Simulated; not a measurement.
# Pt5AsMnO2S2La2Cu2, r2SCAN: a self-consistent calculation at fixed positions

Program: an electronic-structure code (development build), plane waves with its own PAW datasets. The cell is a stack of two films. It was generated, and needn't be a real material.

## Input

Lengths are in Å, energies in eV and positions fractional. Keys for the starting density, mixing and convergence are left out.

```yaml
crystal:
  lattice:
    - [3.935655, -0.010438, 0.014362]
    - [0.020554, -7.826712, 0.015386]
    - [0.030945, -0.016836, 8.590796]
  atoms:
    - { symbol: Pt, position: [0.795827, 0.750336, 0.309011] }
    - { symbol: Pt, position: [0.319888, 0.762355, 0.104156] }
    - { symbol: Pt, position: [0.790612, 0.197154, 0.314434] }
    - { symbol: Pt, position: [0.322746, 0.191228, 0.105309] }
    - { symbol: Pt, position: [0.817225, 0.469386, 0.109401] }
    - { symbol: As, position: [0.829388, 0.982137, 0.110718] }
    - { symbol: Mn, position: [0.327978, 0.478614, 0.306396] }
    - { symbol: O, position: [0.41367, 0.051492, 0.813779] }
    - { symbol: O, position: [0.908121, 0.040559, 0.561477] }
    - { symbol: S, position: [0.394798, 0.71855, 0.561514] }
    - { symbol: S, position: [0.862832, 0.381672, 0.799037] }
    - { symbol: La, position: [0.408132, 0.185995, 0.561781] }
    - { symbol: La, position: [0.908462, 0.902894, 0.8194] }
    - { symbol: Cu, position: [0.37424, 0.547443, 0.815416] }
    - { symbol: Cu, position: [0.884253, 0.551246, 0.562088] }
kpoints:
  mp_grid: { grid: [5, 3, 2], shift: [0.5, 0.5, 0.0] }
magnetization:
  spin_polarized: false
scf:
  occupations: { method: fermi_dirac }
  lower_state_search: "off"
hamiltonian:
  pseudopotentials: { kind: paw }
  xc: r2scan
basis:
  ecutwfc: 500
```

## Result

- Free energy: -100196.3707 eV per cell, -6679.7580 eV per atom (its zero depends on the PAW datasets)
- Energy extrapolated to zero smearing: -100196.1424 eV per cell
- Valence electrons: 204
- k-points at the start of the run: 16
- Spin: not polarised

Electrons near each atom are the smooth valence density's integral over a sphere (radii in Å: Pt 1.40, As 1.40, Mn 1.40, O 0.95, S 1.32, La 1.40, Cu 1.40). The spheres may overlap, only waves up to 11 Å⁻¹ are summed, and the values aren't ionic charges.

| Atom | Electrons |
|---|---|
| Pt 1 | 16.98 |
| Pt 2 | 17.02 |
| Pt 3 | 17.16 |
| Pt 4 | 16.96 |
| Pt 5 | 16.84 |
| As 6 | 14.55 |
| Mn 7 | 14.21 |
| O 8 | 5.70 |
| O 9 | 5.70 |
| S 10 | 5.32 |
| S 11 | 5.34 |
| La 12 | 8.44 |
| La 13 | 8.38 |
| Cu 14 | 18.43 |
| Cu 15 | 18.58 |

Long-wave Fourier components of the smooth valence density, as its integral over the cell times exp(-iG·r), in electrons:

| h k l | d, Å | Re | Im |
|---|---|---|---|
| 0 0 1 | 8.591 | 11.9 | -34.1 |
| 0 1 0 | 7.827 | -20.8 | 4.60 |
| 0 1 1 | 5.797 | 5.81 | -4.85 |
| 0 1 -1 | 5.774 | 17.3 | 7.88 |
| 0 0 2 | 4.295 | -16.8 | -24.4 |
| 1 0 0 | 3.936 | 1.04 | 13.3 |
| 0 2 0 | 3.913 | 18.1 | -25.0 |
| 0 1 2 | 3.772 | 5.93 | -8.45 |
| 0 1 -2 | 3.759 | 7.92 | 7.91 |
| 1 0 1 | 3.588 | 4.08 | -24.1 |
| 1 0 -1 | 3.568 | -29.9 | -12.5 |
| 0 2 1 | 3.567 | 8.88 | 46.9 |
| 0 2 -1 | 3.556 | -3.06 | -14.2 |
| 1 1 0 | 3.523 | 3.75 | 12.1 |

This state isn't known to be the ground state.
